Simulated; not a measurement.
# DyNb, PBE: a self-consistent calculation at fixed positions

Program: an electronic-structure code (development build), plane waves with its own PAW datasets. The cell is a known structure type with other elements put in, at an estimated volume. It was generated, and needn't be a real material.

## Input

Lengths are in Å, energies in eV and positions fractional. Keys for the starting density, mixing and convergence are left out.

```yaml
crystal:
  lattice:
    - [0.0, 2.92932838, 2.92932838]
    - [2.92932838, 0.0, 2.92932838]
    - [2.92932838, 2.92932838, 0.0]
  atoms:
    - { symbol: Dy, position: [0.0, 0.0, 0.0] }
    - { symbol: Nb, position: [0.5, 0.5, 0.5] }
kpoints:
  mp_grid: { grid: [5, 5, 5], shift: [0.0, 0.0, 0.0] }
magnetization:
  spin_polarized: true
scf:
  occupations: { method: fermi_dirac }
hamiltonian:
  pseudopotentials: { kind: paw }
  xc: pbe
basis:
  ecutwfc: 420
```

## Result

- Free energy: -15155.1645 eV per cell, -7577.5823 eV per atom (its zero depends on the PAW datasets)
- Energy extrapolated to zero smearing: -15155.0558 eV per cell
- Valence electrons: 33
- k-points at the start of the run: 63 (the crystal's symmetry wasn't imposed)
- Spin: collinear
- Total spin moment of the cell: about 4.4 μB

Electrons near each atom are the smooth valence density's integral over a sphere (radii in Å: Dy 1.40, Nb 1.40). The spheres may overlap, only waves up to 11 Å⁻¹ are summed, and the values aren't ionic charges. The spin moments are the program's own, from other spheres that don't overlap.

| Atom | Electrons | Spin moment, μB |
|---|---|---|
| Dy 1 | 18.05 | 4.76 |
| Nb 2 | 11.34 | -0.31 |

Long-wave Fourier components of the smooth valence density, as its integral over the cell times exp(-iG·r), in electrons:

| h k l | d, Å | Re | Im |
|---|---|---|---|
| 0 1 0 | 3.382 | 5.97 | 0.00 |
| 1 0 0 | 3.382 | 5.97 | 0.00 |
| 1 1 1 | 3.382 | 5.97 | 0.00 |
| 0 0 1 | 3.382 | 5.97 | 0.00 |
| 0 1 1 | 2.929 | 18.9 | 0.00 |
| 1 0 1 | 2.929 | 18.9 | 0.00 |
| 1 1 0 | 2.929 | 18.9 | 0.00 |
| 1 1 2 | 2.071 | 12.9 | 0.00 |
| 1 -1 0 | 2.071 | 12.9 | 0.00 |
| 0 1 -1 | 2.071 | 12.9 | 0.00 |
| 1 0 -1 | 2.071 | 12.9 | 0.00 |
| 1 2 1 | 2.071 | 12.9 | 0.00 |
| 2 1 1 | 2.071 | 12.9 | 0.00 |
| 0 1 2 | 1.766 | 4.31 | 0.00 |

This state isn't known to be the ground state. An open f shell has many self-consistent states, and a run often ends in a higher one.
